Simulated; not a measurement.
# O2S2La2Cu2, a composed functional: a self-consistent calculation at fixed positions

Program: an electronic-structure code (development build), plane waves with its own PAW datasets. The cell matches entry 1532334 of the Crystallography Open Database, at 0.986 times its volume per atom.

## Input

Lengths are in Å, energies in eV and positions fractional. Keys for the starting density, mixing and convergence are left out.

```yaml
crystal:
  lattice:
    - [3.977482, 0.0, 0.0]
    - [0.0, 3.977482, 0.0]
    - [0.0, 0.0, 8.477428]
  atoms:
    - { symbol: O, position: [0.25, 0.75, 0.0] }
    - { symbol: O, position: [0.75, 0.25, 0.0] }
    - { symbol: S, position: [0.25, 0.25, 0.661] }
    - { symbol: S, position: [0.75, 0.75, 0.339] }
    - { symbol: La, position: [0.25, 0.25, 0.1478] }
    - { symbol: La, position: [0.75, 0.75, 0.8522] }
    - { symbol: Cu, position: [0.25, 0.75, 0.5] }
    - { symbol: Cu, position: [0.75, 0.25, 0.5] }
kpoints:
  mp_grid: { grid: [5, 5, 2], shift: [0.5, 0.5, 0.0] }
magnetization:
  spin_polarized: false
scf:
  occupations: { method: gaussian, width: 0.0366 }
  lower_state_search: "off"
hamiltonian:
  pseudopotentials: { kind: paw }
  xc: { exchange: { slater: 0.74, rpw86: 0.26 }, correlation: pbe }
basis:
  ecutwfc: 420
```

## Result

- Free energy: -28150.1720 eV per cell, -3518.7715 eV per atom (its zero depends on the PAW datasets)
- Energy extrapolated to zero smearing: -28150.1720 eV per cell
- Valence electrons: 84
- k-points at the start of the run: 12
- Spin: not polarised

Electrons near each atom are the smooth valence density's integral over a sphere (radii in Å: O 0.95, S 1.32, La 1.40, Cu 1.40). The spheres may overlap, only waves up to 11 Å⁻¹ are summed, and the values aren't ionic charges.

| Atom | Electrons |
|---|---|
| O 1 | 5.68 |
| O 2 | 5.68 |
| S 3 | 5.38 |
| S 4 | 5.38 |
| La 5 | 8.33 |
| La 6 | 8.33 |
| Cu 7 | 18.62 |
| Cu 8 | 18.62 |

Long-wave Fourier components of the smooth valence density, as its integral over the cell times exp(-iG·r), in electrons:

| h k l | d, Å | Re | Im |
|---|---|---|---|
| 0 0 1 | 8.477 | -19.3 | 0.00 |
| 0 0 2 | 4.239 | 36.4 | 0.00 |
| 0 1 1 | 3.601 | -2.67 | 0.00 |
| 0 1 -1 | 3.601 | 2.67 | 0.00 |
| 1 0 1 | 3.601 | -2.67 | 0.00 |
| 1 0 -1 | 3.601 | 2.67 | 0.00 |
| 0 1 2 | 2.901 | -11.7 | 0.00 |
| 0 1 -2 | 2.901 | 11.7 | 0.00 |
| 1 0 2 | 2.901 | -11.7 | 0.00 |
| 1 0 -2 | 2.901 | 11.7 | 0.00 |
| 0 0 3 | 2.826 | -21.8 | 0.00 |
| 1 1 0 | 2.812 | 25.1 | 0.00 |
| 1 -1 0 | 2.812 | -25.1 | 0.00 |
| 1 1 1 | 2.669 | -20.9 | 0.00 |

This state isn't known to be the ground state.
